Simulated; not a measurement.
# Fe2As2, PBE +U: a self-consistent calculation at fixed positions

Program: an electronic-structure code (development build), plane waves with its own PAW datasets. The cell is a known structure type with other elements put in, at an estimated volume. It was generated, and needn't be a real material.

## Input

Lengths are in Å, energies in eV and positions fractional. Keys for the starting density, mixing and convergence are left out.

```yaml
crystal:
  lattice:
    - [5.21997464, 2.60998732, 2.60998732]
    - [2.60998732, 5.21997464, 2.60998732]
    - [2.60998732, 2.60998732, 5.21997464]
  atoms:
    - { symbol: Fe, position: [0.0, 0.0, 0.0], spin: 5.0 }
    - { symbol: Fe, position: [0.5, 0.5, 0.5], spin: 5.0 }
    - { symbol: As, position: [0.25, 0.25, 0.25] }
    - { symbol: As, position: [0.75, 0.75, 0.75] }
kpoints:
  mp_grid: { grid: [6, 6, 6], shift: [0.5, 0.5, 0.5] }
magnetization:
  spin_polarized: true
scf:
  occupations: { method: fermi_dirac }
hamiltonian:
  pseudopotentials: { kind: paw }
  xc: pbe
  hubbard:
    projectors: all-electron-ortho-atomic
    sites: [{ species: Fe, l: d, u_eff: 1.84 }]
basis:
  ecutwfc: 420
```

## Result

- Free energy: -18670.0491 eV per cell, -4667.5123 eV per atom (its zero depends on the PAW datasets)
- Energy extrapolated to zero smearing: -18670.0180 eV per cell
- Valence electrons: 62
- k-points at the start of the run: 108 (the crystal's symmetry wasn't imposed)
- Spin: collinear
- Total spin moment of the cell: about 6.0 μB

Electrons near each atom are the smooth valence density's integral over a sphere (radii in Å: Fe 1.40, As 1.40). The spheres may overlap, only waves up to 11 Å⁻¹ are summed, and the values aren't ionic charges. The spin moments are the program's own, from other spheres that don't overlap.

| Atom | Electrons | Spin moment, μB |
|---|---|---|
| Fe 1 | 15.28 | 3.05 |
| Fe 2 | 15.28 | 3.05 |
| As 3 | 14.09 | -0.10 |
| As 4 | 14.09 | -0.10 |

Long-wave Fourier components of the smooth valence density, as its integral over the cell times exp(-iG·r), in electrons:

| h k l | d, Å | Re | Im |
|---|---|---|---|
| 0 0 1 | 3.148 | 0.06 | 0.00 |
| 0 1 0 | 3.148 | -0.06 | 0.00 |
| 2 2 2 | 3.014 | 2.61 | 0.00 |
| 0 1 1 | 3.014 | 2.62 | 0.00 |
| 1 0 1 | 3.014 | 2.62 | 0.00 |
| 1 1 0 | 3.014 | 2.62 | 0.00 |
| 1 1 2 | 2.610 | 39.0 | 0.00 |
| 1 2 1 | 2.610 | 39.0 | 0.00 |
| 2 1 1 | 2.610 | 38.8 | 0.00 |
| 2 1 2 | 2.395 | -0.02 | 0.00 |
| 2 2 1 | 2.395 | 0.02 | 0.00 |
| 2 2 3 | 2.009 | 0.15 | 0.00 |
| 2 3 2 | 2.009 | -0.15 | 0.00 |
| 2 3 3 | 1.845 | 28.6 | 0.00 |

This state isn't known to be the ground state.
